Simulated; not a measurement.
# Y2Al2Rh6, r2SCAN: a self-consistent calculation at fixed positions

Program: an electronic-structure code (development build), plane waves with its own PAW datasets. The cell is a known structure type with other elements put in, at an estimated volume. It was generated, and needn't be a real material.

## Input

Lengths are in Å, energies in eV and positions fractional. Keys for the starting density, mixing and convergence are left out.

```yaml
crystal:
  lattice:
    - [2.017047, 3.493623, 0.0]
    - [-2.017047, 3.493623, 0.0]
    - [0.0, 0.0, 11.532244]
  atoms:
    - { symbol: "Y", position: [0.0, 0.0, 0.0] }
    - { symbol: "Y", position: [0.0, 0.0, 0.5] }
    - { symbol: Al, position: [0.3333, 0.3334, 0.25] }
    - { symbol: Al, position: [0.6666, 0.6667, 0.75] }
    - { symbol: Rh, position: [0.0, 0.0, 0.25] }
    - { symbol: Rh, position: [0.0, 0.0, 0.75] }
    - { symbol: Rh, position: [0.3333, 0.3334, 0.077] }
    - { symbol: Rh, position: [0.6666, 0.6667, 0.577] }
    - { symbol: Rh, position: [0.3333, 0.3334, 0.423] }
    - { symbol: Rh, position: [0.6667, 0.6667, 0.923] }
kpoints:
  mp_grid: { grid: [5, 5, 2], shift: [0.0, 0.0, 0.0] }
magnetization:
  spin_polarized: false
scf:
  occupations: { method: fermi_dirac }
  lower_state_search: "off"
hamiltonian:
  pseudopotentials: { kind: paw }
  xc: r2scan
basis:
  ecutwfc: 500
```

## Result

- Free energy: -47287.1114 eV per cell, -4728.7111 eV per atom (its zero depends on the PAW datasets)
- Energy extrapolated to zero smearing: -47287.0324 eV per cell
- Valence electrons: 130
- k-points at the start of the run: 26
- Spin: not polarised

Electrons near each atom are the smooth valence density's integral over a sphere (radii in Å: Y 1.40, Al 1.40, Rh 1.40). The spheres may overlap, only waves up to 11 Å⁻¹ are summed, and the values aren't ionic charges.

| Atom | Electrons |
|---|---|
| Y 1 | 9.72 |
| Y 2 | 9.72 |
| Al 3 | 4.29 |
| Al 4 | 4.29 |
| Rh 5 | 16.48 |
| Rh 6 | 16.48 |
| Rh 7 | 16.84 |
| Rh 8 | 16.84 |
| Rh 9 | 16.84 |
| Rh 10 | 16.84 |

Long-wave Fourier components of the smooth valence density, as its integral over the cell times exp(-iG·r), in electrons:

| h k l | d, Å | Re | Im |
|---|---|---|---|
| 0 0 2 | 5.766 | 17.4 | 0.00 |
| 0 1 0 | 3.494 | 11.4 | 0.01 |
| 1 0 0 | 3.494 | 11.4 | 0.00 |
| 1 1 0 | 3.494 | 11.4 | 0.00 |
| 0 1 1 | 3.344 | -20.3 | 0.01 |
| 0 1 -1 | 3.344 | 20.3 | -0.01 |
| 1 0 1 | 3.344 | -20.3 | 0.00 |
| 1 0 -1 | 3.344 | 20.3 | 0.01 |
| 1 1 1 | 3.344 | 20.3 | 0.00 |
| 1 1 -1 | 3.344 | -20.3 | 0.01 |
| 0 1 2 | 2.988 | -22.5 | 0.00 |
| 0 1 -2 | 2.988 | -22.5 | 0.00 |
| 1 0 2 | 2.988 | -22.5 | 0.00 |
| 1 0 -2 | 2.988 | -22.5 | -0.01 |

This state isn't known to be the ground state.
